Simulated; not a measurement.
# Na2Cu2O4, PBE with spin-orbit coupling: a self-consistent calculation at fixed positions

Program: an electronic-structure code (development build), plane waves with its own PAW datasets. The cell is a known structure type with other elements put in, at an estimated volume. It was generated, and needn't be a real material.

## Input

Lengths are in Å, energies in eV and positions fractional. Keys for the starting density, mixing and convergence are left out.

```yaml
crystal:
  lattice:
    - [0.0, 4.937564, 0.0]
    - [2.850706, 0.0, 0.0]
    - [0.0, -1.645855, 5.26141]
  atoms:
    - { symbol: Na, position: [0.0, 0.0, 0.0] }
    - { symbol: Na, position: [0.5, 0.5, 0.0] }
    - { symbol: Cu, position: [0.0, 0.5, 0.5], spin: 1, spin_axis: [0.0, -0.29855, 0.95439] }
    - { symbol: Cu, position: [0.5, 0.0, 0.5], spin: 1, spin_axis: [0.0, -0.29855, 0.95439] }
    - { symbol: O, position: [0.228, 0.0, 0.684] }
    - { symbol: O, position: [0.728, 0.5, 0.684] }
    - { symbol: O, position: [0.272, 0.5, 0.316] }
    - { symbol: O, position: [0.772, 0.0, 0.316] }
kpoints:
  mp_grid: { grid: [4, 6, 4], shift: [0.5, 0.0, 0.0] }
magnetization:
  noncollinear: true
  spin_orbit: true
scf:
  occupations: { method: fermi_dirac, width: 0.0169 }
hamiltonian:
  pseudopotentials: { kind: paw_fr }
  xc: pbe
basis:
  ecutwfc: 420
```

## Result

- Free energy: -18489.4659 eV per cell, -2311.1832 eV per atom (its zero depends on the PAW datasets)
- Energy extrapolated to zero smearing: -18489.4655 eV per cell
- Valence electrons: 80
- k-points at the start of the run: 32
- Spin: spinor wavefunctions
- Total spin moment of the cell: about (0.0, -0.2, 4.0) μB

Electrons near each atom are the smooth valence density's integral over a sphere (radii in Å: Na 1.40, Cu 1.40, O 0.95). The spheres may overlap, only waves up to 11 Å⁻¹ are summed, and the values aren't ionic charges. The spin moments are the program's own, under a smooth weight round each atom that overlaps its neighbours', so an atom can show some of a neighbour's spin and they needn't add up to the total.

| Atom | Electrons | Spin moment (x, y, z), μB |
|---|---|---|
| Na 1 | 8.63 | 0.00, 0.00, 0.05 |
| Na 2 | 8.63 | 0.00, 0.00, 0.05 |
| Cu 3 | 19.97 | 0.00, -0.07, 1.09 |
| Cu 4 | 19.97 | 0.00, -0.07, 1.09 |
| O 5 | 5.73 | 0.00, -0.04, 0.58 |
| O 6 | 5.73 | 0.00, -0.04, 0.58 |
| O 7 | 5.73 | 0.00, -0.04, 0.58 |
| O 8 | 5.73 | 0.00, -0.04, 0.58 |

Long-wave Fourier components of the smooth valence density, as its integral over the cell times exp(-iG·r), in electrons:

| h k l | d, Å | Re | Im |
|---|---|---|---|
| 0 0 1 | 5.261 | -27.2 | 0.00 |
| 0 0 2 | 2.631 | 28.3 | 0.00 |
| 1 1 0 | 2.439 | -11.7 | 0.00 |
| 1 -1 0 | 2.439 | -11.7 | 0.00 |
| 2 0 -1 | 2.439 | -11.7 | 0.00 |
| 1 1 -1 | 2.356 | 23.0 | 0.00 |
| 1 -1 -1 | 2.356 | 23.0 | 0.00 |
| 2 0 0 | 2.356 | 23.0 | 0.00 |
| 1 1 1 | 2.093 | 45.4 | 0.00 |
| 1 -1 1 | 2.093 | 45.4 | 0.00 |
| 2 0 -2 | 2.093 | 45.4 | 0.00 |
| 1 1 -2 | 1.945 | -4.37 | 0.00 |
| 1 -1 -2 | 1.945 | -4.37 | 0.00 |
| 2 0 1 | 1.945 | -4.37 | 0.00 |

This state isn't known to be the ground state.
